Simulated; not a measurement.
# SmCuGa3, PBE +U: a self-consistent calculation at fixed positions

Program: an electronic-structure code (development build), plane waves with its own PAW datasets. The cell is strained, with displaced atoms. It was generated, and needn't be a real material.

## Input

Lengths are in Å, energies in eV and positions fractional. Keys for the starting density, mixing and convergence are left out.

```yaml
crystal:
  lattice:
    - [0.080718, 4.100417, 0.056803]
    - [4.170473, 0.080718, 0.105153]
    - [1.99166, 2.018216, -4.966045]
  atoms:
    - { symbol: Sm, position: [0.113392, 0.170727, 0.726317], spin: 5.0 }
    - { symbol: Cu, position: [0.530963, 0.547986, 0.950897], spin: 1.0 }
    - { symbol: Ga, position: [0.875792, 0.390851, 0.14735] }
    - { symbol: Ga, position: [0.411601, 0.941714, 0.158719] }
    - { symbol: Ga, position: [0.765604, 0.775088, 0.507807] }
kpoints:
  mp_grid: { grid: [5, 5, 4], shift: [0.0, 0.0, 0.0] }
magnetization:
  spin_polarized: true
scf:
  occupations: { method: tetrahedron }
hamiltonian:
  pseudopotentials: { kind: paw }
  xc: pbe
  hubbard:
    projectors: all-electron-ortho-atomic
    sites:
      - { species: Cu, l: d, u: 3.53, j: 0.78 }
      - { species: Sm, l: f, u: 5.89, j: 0.95 }
basis:
  ecutwfc: 420
```

## Result

- Free energy: -26218.3814 eV per cell, -5243.6763 eV per atom (its zero depends on the PAW datasets)
- Valence electrons: 74
- k-points at the start of the run: 51
- Spin: collinear
- Total spin moment of the cell: about 5.4 μB

Electrons near each atom are the smooth valence density's integral over a sphere (radii in Å: Sm 1.40, Cu 1.40, Ga 1.40). The spheres may overlap, only waves up to 11 Å⁻¹ are summed, and the values aren't ionic charges. The spin moments are the program's own, from other spheres that don't overlap.

| Atom | Electrons | Spin moment, μB |
|---|---|---|
| Sm 1 | 13.74 | 5.16 |
| Cu 2 | 19.31 | 0.00 |
| Ga 3 | 12.51 | 0.00 |
| Ga 4 | 12.27 | -0.01 |
| Ga 5 | 12.25 | -0.01 |

Long-wave Fourier components of the smooth valence density, as its integral over the cell times exp(-iG·r), in electrons:

| h k l | d, Å | Re | Im |
|---|---|---|---|
| 0 0 1 | 5.041 | 16.1 | -0.29 |
| 0 1 0 | 3.920 | -7.02 | 2.71 |
| 1 0 0 | 3.831 | -8.14 | 8.20 |
| 0 1 1 | 3.781 | -11.4 | -7.37 |
| 1 0 1 | 3.761 | -10.9 | -0.17 |
| 1 1 1 | 2.977 | 14.6 | -10.0 |
| 1 -1 0 | 2.866 | 13.1 | 2.41 |
| 0 1 -1 | 2.683 | -17.3 | -3.38 |
| 1 0 -1 | 2.633 | -19.3 | -6.76 |
| 1 1 0 | 2.629 | -3.66 | -26.7 |
| 1 0 2 | 2.565 | -14.4 | 6.51 |
| 0 1 2 | 2.552 | -19.5 | 8.17 |
| 0 0 2 | 2.520 | 6.67 | -10.5 |
| 1 -1 1 | 2.510 | -10.5 | 23.3 |

This state isn't known to be the ground state. An open f shell has many self-consistent states, and a run often ends in a higher one.
